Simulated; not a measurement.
# COH4, PBE: a self-consistent calculation at fixed positions

Program: an electronic-structure code (development build), plane waves with its own PAW datasets. The system is an isolated atom, molecule or cluster in a periodic box.

## Input

Lengths are in Å, energies in eV and positions fractional. Keys for the starting density, mixing and convergence are left out.

```yaml
crystal:
  lattice:
    - [10.38192, 0.0, 0.0]
    - [0.0, 9.925531, 0.0]
    - [0.0, 0.0, 11.133827]
  atoms:
    - { symbol: C, position: [0.531648625, 0.49260524, 0.488274369], spin: 0.5 }
    - { symbol: O, position: [0.404349963, 0.516446767, 0.548418584], spin: 0.5 }
    - { symbol: H, position: [0.585568119, 0.417131475, 0.535604163], spin: 0.0 }
    - { symbol: H, position: [0.595650037, 0.582868525, 0.497794639], spin: 0.0 }
    - { symbol: H, position: [0.524405168, 0.477995271, 0.393793943], spin: 0.0 }
    - { symbol: H, position: [0.415575393, 0.565985602, 0.606206057], spin: 0.0 }
kpoints:
  mp_grid: { grid: [1, 1, 1], shift: [0.0, 0.0, 0.0] }
magnetization:
  spin_polarized: true
scf:
  occupations: { method: fermi_dirac }
hamiltonian:
  pseudopotentials: { kind: paw }
  xc: pbe
basis:
  ecutwfc: 420
total_charge: -1
```

## Result

- Free energy: -882.3442 eV per cell, -147.0574 eV per atom (its zero depends on the PAW datasets)
- Energy extrapolated to zero smearing: -882.2749 eV per cell
- Valence electrons: 15
- k-points at the start of the run: 1
- Spin: collinear, with every site's spin moment under 0.01 μB

Electrons near each atom are the smooth valence density's integral over a sphere (radii in Å: C 1.06, O 0.95, H 0.66). The spheres may overlap, only waves up to 11 Å⁻¹ are summed, and the values aren't ionic charges.

| Atom | Electrons |
|---|---|
| C 1 | 4.59 |
| O 2 | 6.03 |
| H 3 | 0.91 |
| H 4 | 0.85 |
| H 5 | 0.91 |
| H 6 | 1.55 |

Long-wave Fourier components of the smooth valence density, as its integral over the cell times exp(-iG·r), in electrons:

| h k l | d, Å | Re | Im |
|---|---|---|---|
| 0 0 1 | 11.134 | -12.9 | 1.69 |
| 1 0 0 | 10.382 | -12.0 | -1.93 |
| 0 1 0 | 9.925 | -13.1 | 0.66 |
| 1 0 1 | 7.593 | 12.2 | 0.55 |
| 1 0 -1 | 7.593 | 9.67 | 2.99 |
| 0 1 1 | 7.409 | 11.7 | -2.11 |
| 0 1 -1 | 7.409 | 12.4 | 0.98 |
| 1 1 0 | 7.174 | 11.6 | 1.58 |
| 1 -1 0 | 7.174 | 10.6 | 2.48 |
| 1 1 1 | 6.031 | -11.7 | -0.08 |
| 1 1 -1 | 6.031 | -9.75 | -2.74 |
| 1 -1 1 | 6.031 | -11.3 | -1.29 |
| 1 -1 -1 | 6.031 | -8.30 | -3.14 |
| 0 0 2 | 5.567 | 10.1 | -2.94 |

This state isn't known to be the ground state.
